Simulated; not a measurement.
# Pr2Fe2O2As2, PBE: a self-consistent calculation at fixed positions

Program: an electronic-structure code (development build), plane waves with its own PAW datasets. The cell is strained, with displaced atoms. It was generated, and needn't be a real material.

## Input

Lengths are in Å, energies in eV and positions fractional. Keys for the starting density, mixing and convergence are left out.

```yaml
crystal:
  lattice:
    - [4.04844, 0.021174, 0.101889]
    - [0.021174, 3.8673, -0.028517]
    - [0.219758, -0.061507, 8.778357]
  atoms:
    - { symbol: Pr, position: [0.249664, 0.244498, 0.139031] }
    - { symbol: Pr, position: [0.745621, 0.751973, 0.860042] }
    - { symbol: Fe, position: [0.754357, 0.248812, 0.498706] }
    - { symbol: Fe, position: [0.255682, 0.737542, 0.498533] }
    - { symbol: O, position: [0.735908, 0.257523, 0.001285] }
    - { symbol: O, position: [0.243743, 0.751077, 0.005317] }
    - { symbol: As, position: [0.250429, 0.246931, 0.658032] }
    - { symbol: As, position: [0.756755, 0.75521, 0.34716] }
kpoints:
  mp_grid: { grid: [5, 5, 2], shift: [0.0, 0.0, 0.0] }
magnetization:
  spin_polarized: false
scf:
  occupations: { method: fermi_dirac, width: 0.0111 }
  lower_state_search: "off"
hamiltonian:
  pseudopotentials: { kind: paw }
  xc: pbe
basis:
  ecutwfc: 420
```

## Result

- Free energy: -33684.6398 eV per cell, -4210.5800 eV per atom (its zero depends on the PAW datasets)
- Energy extrapolated to zero smearing: -33684.6307 eV per cell
- Valence electrons: 100
- k-points at the start of the run: 26
- Spin: not polarised

Electrons near each atom are the smooth valence density's integral over a sphere (radii in Å: Pr 1.40, Fe 1.40, O 0.95, As 1.40). The spheres may overlap, only waves up to 11 Å⁻¹ are summed, and the values aren't ionic charges.

| Atom | Electrons |
|---|---|
| Pr 1 | 10.52 |
| Pr 2 | 10.47 |
| Fe 3 | 15.83 |
| Fe 4 | 15.82 |
| O 5 | 5.71 |
| O 6 | 5.71 |
| As 7 | 14.29 |
| As 8 | 14.35 |

Long-wave Fourier components of the smooth valence density, as its integral over the cell times exp(-iG·r), in electrons:

| h k l | d, Å | Re | Im |
|---|---|---|---|
| 0 0 1 | 8.769 | -20.1 | -0.21 |
| 0 0 2 | 4.385 | 25.5 | 0.30 |
| 1 0 0 | 4.044 | -0.08 | -0.03 |
| 0 1 0 | 3.867 | -0.17 | -0.04 |
| 1 0 1 | 3.745 | 7.03 | -0.96 |
| 1 0 -1 | 3.604 | -8.13 | 0.23 |
| 0 1 -1 | 3.558 | -7.37 | -0.06 |
| 0 1 1 | 3.519 | 8.53 | -0.51 |
| 1 0 2 | 3.050 | -30.8 | 0.81 |
| 0 0 3 | 2.923 | -3.74 | -2.18 |
| 0 1 -2 | 2.922 | 27.4 | 0.50 |
| 1 0 -2 | 2.901 | 28.4 | 0.29 |
| 0 1 2 | 2.879 | -29.4 | 0.50 |
| 1 1 0 | 2.811 | 1.29 | 0.88 |

This state isn't known to be the ground state.
